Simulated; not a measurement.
# IRbO2, a composed functional: a self-consistent calculation at fixed positions

Program: an electronic-structure code (development build), plane waves with its own PAW datasets. The cell is a known structure type with other elements put in, at an estimated volume. It was generated, and needn't be a real material.

## Input

Lengths are in Å, energies in eV and positions fractional. Keys for the starting density, mixing and convergence are left out.

```yaml
crystal:
  lattice:
    - [3.469505, 2.018664, 0.0]
    - [3.469505, -2.018664, 0.0]
    - [0.151119, 0.0, -6.870684]
  atoms:
    - { symbol: I, position: [0.0, 0.0, 0.0] }
    - { symbol: Rb, position: [0.5, 0.5, 0.5] }
    - { symbol: O, position: [0.3343, 0.3343, 0.2067] }
    - { symbol: O, position: [0.6657, 0.6657, 0.7933] }
kpoints:
  mp_grid: { grid: [3, 3, 2], shift: [0, 0, 0] }
magnetization:
  spin_polarized: false
scf:
  occupations: { method: fermi_dirac, width: 0.0427 }
hamiltonian:
  pseudopotentials: { kind: paw }
  xc:
    exchange: pbe
    correlation: pbe
    exx: { coeff: 0.291, omega: 0.131 }
basis:
  ecutwfc: 420
```

## Result

The hybrid ran on the mesh above. Its free energy and density were then corrected to a 5×5×3 mesh, by adding the change that a PBE run showed between the two meshes.

- Free energy: -11914.6624 eV per cell, -2978.6656 eV per atom (its zero depends on the PAW datasets)
- Valence electrons: 38
- k-points at the start of the run: 8
- Spin: not polarised

Electrons near each atom are the smooth valence density's integral over a sphere (radii in Å: I 1.40, Rb 1.40, O 0.95). The spheres may overlap, only waves up to 11 Å⁻¹ are summed, and the values aren't ionic charges.

| Atom | Electrons |
|---|---|
| I 1 | 14.57 |
| Rb 2 | 7.59 |
| O 3 | 5.39 |
| O 4 | 5.39 |

Long-wave Fourier components of the smooth valence density, as its integral over the cell times exp(-iG·r), in electrons:

| h k l | d, Å | Re | Im |
|---|---|---|---|
| 0 0 1 | 6.871 | 10.7 | 0.00 |
| 0 1 0 | 3.489 | 1.22 | 0.00 |
| 1 0 0 | 3.489 | 1.22 | 0.00 |
| 1 1 0 | 3.469 | 11.3 | 0.00 |
| 0 0 2 | 3.435 | 7.43 | 0.00 |
| 0 1 1 | 3.125 | 5.85 | 0.00 |
| 1 0 1 | 3.125 | 5.85 | 0.00 |
| 1 1 1 | 3.124 | 12.4 | 0.00 |
| 0 1 -1 | 3.097 | 21.0 | 0.00 |
| 1 0 -1 | 3.097 | 21.0 | 0.00 |
| 1 1 -1 | 3.069 | -2.99 | 0.00 |
| 1 1 2 | 2.468 | 17.9 | 0.00 |
| 0 1 2 | 2.462 | 5.05 | 0.00 |
| 1 0 2 | 2.462 | 5.05 | 0.00 |

This state isn't known to be the ground state.
